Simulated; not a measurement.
# Rb2Na3S4, PBE: a self-consistent calculation at fixed positions

Program: an electronic-structure code (development build), plane waves with its own PAW datasets. The cell is a slab in vacuum. It was generated, and needn't be a real material.

## Input

Lengths are in Å, energies in eV and positions fractional. Keys for the starting density, mixing and convergence are left out.

```yaml
crystal:
  lattice:
    - [6.624037, 0.0, 0.0]
    - [-1.862073, -11.335644, 0.0]
    - [0.0, 0.0, 13.570449]
  atoms:
    - { symbol: Rb, position: [0.928317, 0.374164, 0.194244] }
    - { symbol: Rb, position: [0.548787, 0.042076, 0.164538] }
    - { symbol: Na, position: [0.254981, 0.737513, 0.178337] }
    - { symbol: S, position: [0.125707, 0.148998, 0.053837] }
    - { symbol: S, position: [0.052272, 0.881309, 0.22495] }
    - { symbol: S, position: [0.999026, 0.728981, 0.02929] }
    - { symbol: S, position: [0.475827, 0.553151, 0.097641] }
    - { symbol: Na, position: [0.812163, 0.72182, 0.179066] }
    - { symbol: Na, position: [0.048391, 0.926462, 0.051657] }
kpoints:
  mp_grid: { grid: [3, 2, 1], shift: [0.5, 0.5, 0.0] }
magnetization:
  spin_polarized: false
scf:
  occupations: { method: fermi_dirac }
  lower_state_search: "off"
hamiltonian:
  pseudopotentials: { kind: paw }
  xc: pbe
basis:
  ecutwfc: 420
```

## Result

- Free energy: -14602.2171 eV per cell, -1622.4686 eV per atom (its zero depends on the PAW datasets)
- Energy extrapolated to zero smearing: -14601.9539 eV per cell
- Valence electrons: 69
- k-points at the start of the run: 3
- Spin: not polarised

Electrons near each atom are the smooth valence density's integral over a sphere (radii in Å: Rb 1.40, Na 1.40, S 1.32). The spheres may overlap, only waves up to 11 Å⁻¹ are summed, and the values aren't ionic charges.

| Atom | Electrons |
|---|---|
| Rb 1 | 7.41 |
| Rb 2 | 7.42 |
| Na 3 | 8.44 |
| S 4 | 5.04 |
| S 5 | 5.26 |
| S 6 | 5.15 |
| S 7 | 4.96 |
| Na 8 | 8.60 |
| Na 9 | 8.69 |

Long-wave Fourier components of the smooth valence density, as its integral over the cell times exp(-iG·r), in electrons:

| h k l | d, Å | Re | Im |
|---|---|---|---|
| 0 0 1 | 13.570 | 40.5 | -45.7 |
| 0 1 0 | 11.336 | 9.15 | 20.0 |
| 0 1 1 | 8.700 | 20.5 | 7.11 |
| 0 1 -1 | 8.700 | -6.96 | 15.0 |
| 0 0 2 | 6.785 | -6.86 | -41.0 |
| 1 0 0 | 6.536 | 19.2 | -4.23 |
| 1 -1 0 | 6.107 | 2.87 | -13.0 |
| 1 0 1 | 5.889 | 12.2 | -14.1 |
| 1 0 -1 | 5.889 | 12.3 | 4.47 |
| 0 1 2 | 5.822 | 15.5 | -7.49 |
| 0 1 -2 | 5.822 | -7.54 | 0.00 |
| 0 2 0 | 5.668 | -6.68 | 1.48 |
| 1 -1 1 | 5.569 | 1.07 | -4.30 |
| 1 -1 -1 | 5.569 | 13.5 | -13.0 |

This state isn't known to be the ground state.
